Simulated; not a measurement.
# LaSiAl2Ru2, a composed functional: a self-consistent calculation at fixed positions

Program: an electronic-structure code (development build), plane waves with its own PAW datasets. The cell is a known structure type with other elements put in, at an estimated volume. It was generated, and needn't be a real material.

## Input

Lengths are in Å, energies in eV and positions fractional. Keys for the starting density, mixing and convergence are left out.

```yaml
crystal:
  lattice:
    - [4.409621, 0.0, 0.0]
    - [0.0, 4.409621, 0.0]
    - [0.0, 0.0, 5.929032]
  atoms:
    - { symbol: La, position: [0.0, 0.0, 0.5] }
    - { symbol: Si, position: [0.0, 0.0, 0.0] }
    - { symbol: Al, position: [0.5, 0.5, 0.2537] }
    - { symbol: Al, position: [0.5, 0.5, 0.7463] }
    - { symbol: Ru, position: [0.0, 0.5, 0.0] }
    - { symbol: Ru, position: [0.5, 0.0, 0.0] }
kpoints:
  mp_grid: { grid: [3, 3, 2], shift: [0, 0, 0] }
magnetization:
  spin_polarized: false
scf:
  occupations: { method: fermi_dirac, width: 0.0104 }
hamiltonian:
  pseudopotentials: { kind: paw }
  xc:
    exchange: hjs_pbesol
    correlation: pbesol
    exx: { coeff: 0.339, omega: 0.252 }
basis:
  ecutwfc: 420
```

## Result

The hybrid ran on the mesh above. Its free energy and density were then corrected to a 4×4×3 mesh, by adding the change that a PBEsol run showed between the two meshes.

- Free energy: -19575.6818 eV per cell, -3262.6136 eV per atom (its zero depends on the PAW datasets)
- Valence electrons: 53
- k-points at the start of the run: 6
- Spin: not polarised

Electrons near each atom are the smooth valence density's integral over a sphere (radii in Å: La 1.40, Si 1.40, Al 1.40, Ru 1.40). The spheres may overlap, only waves up to 11 Å⁻¹ are summed, and the values aren't ionic charges.

| Atom | Electrons |
|---|---|
| La 1 | 8.12 |
| Si 2 | 4.58 |
| Al 3 | 2.08 |
| Al 4 | 2.08 |
| Ru 5 | 15.49 |
| Ru 6 | 15.49 |

Long-wave Fourier components of the smooth valence density, as its integral over the cell times exp(-iG·r), in electrons:

| h k l | d, Å | Re | Im |
|---|---|---|---|
| 0 0 1 | 5.929 | 22.6 | 0.00 |
| 0 1 0 | 4.410 | 5.92 | 0.00 |
| 1 0 0 | 4.410 | 5.92 | 0.00 |
| 0 1 1 | 3.538 | -3.42 | 0.00 |
| 0 1 -1 | 3.538 | -3.42 | 0.00 |
| 1 0 1 | 3.538 | -3.42 | 0.00 |
| 1 0 -1 | 3.538 | -3.42 | 0.00 |
| 1 1 0 | 3.118 | -13.7 | 0.00 |
| 1 -1 0 | 3.118 | -13.7 | 0.00 |
| 0 0 2 | 2.965 | 22.8 | 0.00 |
| 1 1 1 | 2.760 | -20.4 | 0.00 |
| 1 1 -1 | 2.760 | -20.4 | 0.00 |
| 1 -1 1 | 2.760 | -20.4 | 0.00 |
| 1 -1 -1 | 2.760 | -20.4 | 0.00 |

This state isn't known to be the ground state.
